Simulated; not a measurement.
# Br6TeCs2, PBE: a self-consistent calculation at fixed positions

Program: an electronic-structure code (development build), plane waves with its own PAW datasets. The cell is strained, with displaced atoms. It was generated, and needn't be a real material.

## Input

Lengths are in Å, energies in eV and positions fractional. Keys for the starting density, mixing and convergence are left out.

```yaml
crystal:
  lattice:
    - [-0.017374, 5.369385, 5.360223]
    - [5.383848, -0.029106, 5.371955]
    - [5.383901, 5.38117, -0.029159]
  atoms:
    - { symbol: Br, position: [0.749539, 0.243894, 0.253029] }
    - { symbol: Br, position: [0.251276, 0.7624, 0.240476] }
    - { symbol: Br, position: [0.246814, 0.749185, 0.750509] }
    - { symbol: Br, position: [0.756224, 0.257921, 0.744464] }
    - { symbol: Br, position: [0.270048, 0.253415, 0.741991] }
    - { symbol: Br, position: [0.759726, 0.75621, 0.229909] }
    - { symbol: Te, position: [0.984945, 0.013005, 0.997641] }
    - { symbol: Cs, position: [0.240536, 0.251525, 0.262503] }
    - { symbol: Cs, position: [0.745652, 0.765592, 0.736075] }
kpoints:
  mp_grid: { grid: [3, 3, 3], shift: [0.0, 0.0, 0.5] }
magnetization:
  spin_polarized: false
scf:
  occupations: { method: fermi_dirac }
  lower_state_search: "off"
hamiltonian:
  pseudopotentials: { kind: paw }
  xc: pbe
basis:
  ecutwfc: 420
```

## Result

- Free energy: -35030.1301 eV per cell, -3892.2367 eV per atom (its zero depends on the PAW datasets)
- Energy extrapolated to zero smearing: -35030.1301 eV per cell
- Valence electrons: 76
- k-points at the start of the run: 14
- Spin: not polarised

Electrons near each atom are the smooth valence density's integral over a sphere (radii in Å: Br 1.40, Te 1.40, Cs 1.40). The spheres may overlap, only waves up to 11 Å⁻¹ are summed, and the values aren't ionic charges.

| Atom | Electrons |
|---|---|
| Br 1 | 6.08 |
| Br 2 | 6.06 |
| Br 3 | 6.05 |
| Br 4 | 6.09 |
| Br 5 | 6.04 |
| Br 6 | 6.08 |
| Te 7 | 13.88 |
| Cs 8 | 6.69 |
| Cs 9 | 6.69 |

Long-wave Fourier components of the smooth valence density, as the integral over the cell of the density times exp(-iG·r), in electrons:

| h k l | d, Å | Re | Im |
|---|---|---|---|
| 0 0 1 | 6.237 | 13.0 | 0.31 |
| 0 1 0 | 6.237 | 14.6 | -1.11 |
| 1 0 0 | 6.219 | 13.6 | 1.13 |
| 1 1 1 | 6.192 | 13.3 | 0.31 |
| 0 1 1 | 5.393 | 11.4 | 0.07 |
| 1 0 1 | 5.390 | 11.3 | 0.52 |
| 1 1 0 | 5.380 | 11.4 | 1.05 |
| 0 1 -1 | 3.822 | 11.5 | 0.57 |
| 1 -1 0 | 3.818 | 11.3 | 2.03 |
| 1 0 -1 | 3.815 | 11.5 | 1.94 |
| 1 1 2 | 3.806 | 11.4 | 0.73 |
| 1 2 1 | 3.803 | 11.4 | -1.77 |
| 2 1 1 | 3.793 | 11.5 | 3.50 |
| 1 -1 1 | 3.258 | 9.35 | 1.76 |

This state isn't known to be the ground state.
